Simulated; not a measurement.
# S6Tl4Sn2, revPBE: a self-consistent calculation at fixed positions

Program: an electronic-structure code (development build), plane waves with its own PAW datasets. The cell is disordered. It was generated, and needn't be a real material.

## Input

Lengths are in Å, energies in eV and positions fractional. Keys for the starting density, mixing and convergence are left out.

```yaml
crystal:
  lattice:
    - [7.498484, -0.283299, 0.624892]
    - [-1.350667, 6.833028, -1.188796]
    - [0.094706, 0.187049, 6.489357]
  atoms:
    - { symbol: S, position: [0.634743, 0.495046, 0.055911] }
    - { symbol: S, position: [0.304931, 0.625484, 0.209645] }
    - { symbol: Tl, position: [0.476292, 0.651514, 0.618615] }
    - { symbol: Tl, position: [0.919781, 0.674981, 0.418734] }
    - { symbol: Tl, position: [0.820286, 0.984356, 0.828311] }
    - { symbol: Tl, position: [0.698502, 0.003926, 0.333174] }
    - { symbol: Sn, position: [0.029478, 0.650781, 0.915476] }
    - { symbol: Sn, position: [0.394968, 0.992691, 0.001113] }
    - { symbol: S, position: [0.206889, 0.0157, 0.619355] }
    - { symbol: S, position: [0.982969, 0.315693, 0.575114] }
    - { symbol: S, position: [0.013769, 0.305579, 0.148365] }
    - { symbol: S, position: [0.549142, 0.262883, 0.682512] }
kpoints:
  mp_grid: { grid: [3, 3, 3], shift: [0.0, 0.5, 0.5] }
magnetization:
  spin_polarized: false
scf:
  occupations: { method: fermi_dirac }
  lower_state_search: "off"
hamiltonian:
  pseudopotentials: { kind: paw }
  xc: revpbe
basis:
  ecutwfc: 420
```

## Result

- Free energy: -63304.0468 eV per cell, -5275.3372 eV per atom (its zero depends on the PAW datasets)
- Energy extrapolated to zero smearing: -63303.9073 eV per cell
- Valence electrons: 116
- k-points at the start of the run: 14
- Spin: not polarised

Electrons near each atom are the smooth valence density's integral over a sphere (radii in Å: S 1.32, Tl 1.40, Sn 1.40). The spheres may overlap, only waves up to 11 Å⁻¹ are summed, and the values aren't ionic charges.

| Atom | Electrons |
|---|---|
| S 1 | 4.97 |
| S 2 | 5.03 |
| Tl 3 | 11.17 |
| Tl 4 | 11.20 |
| Tl 5 | 11.22 |
| Tl 6 | 11.20 |
| Sn 7 | 11.98 |
| Sn 8 | 11.95 |
| S 9 | 5.01 |
| S 10 | 5.02 |
| S 11 | 5.01 |
| S 12 | 5.00 |

Long-wave Fourier components of the smooth valence density, as its integral over the cell times exp(-iG·r), in electrons:

| h k l | d, Å | Re | Im |
|---|---|---|---|
| 1 0 0 | 7.293 | 3.96 | 10.7 |
| 0 1 0 | 6.805 | 7.94 | 18.7 |
| 0 0 1 | 6.413 | 3.15 | 7.90 |
| 1 -1 0 | 5.669 | -12.8 | 3.47 |
| 0 1 -1 | 4.986 | 6.82 | -3.82 |
| 1 0 1 | 4.978 | 3.14 | -8.99 |
| 1 0 -1 | 4.669 | -2.51 | -6.88 |
| 1 -1 1 | 4.613 | -7.79 | -2.20 |
| 1 1 0 | 4.487 | -7.42 | 9.77 |
| 0 1 1 | 4.402 | 4.74 | 1.54 |
| 1 -1 -1 | 3.957 | -15.1 | -15.1 |
| 1 1 -1 | 3.751 | -5.09 | -6.84 |
| 2 0 0 | 3.647 | 14.8 | 11.5 |
| 1 1 1 | 3.606 | -3.28 | 9.66 |

This state isn't known to be the ground state.
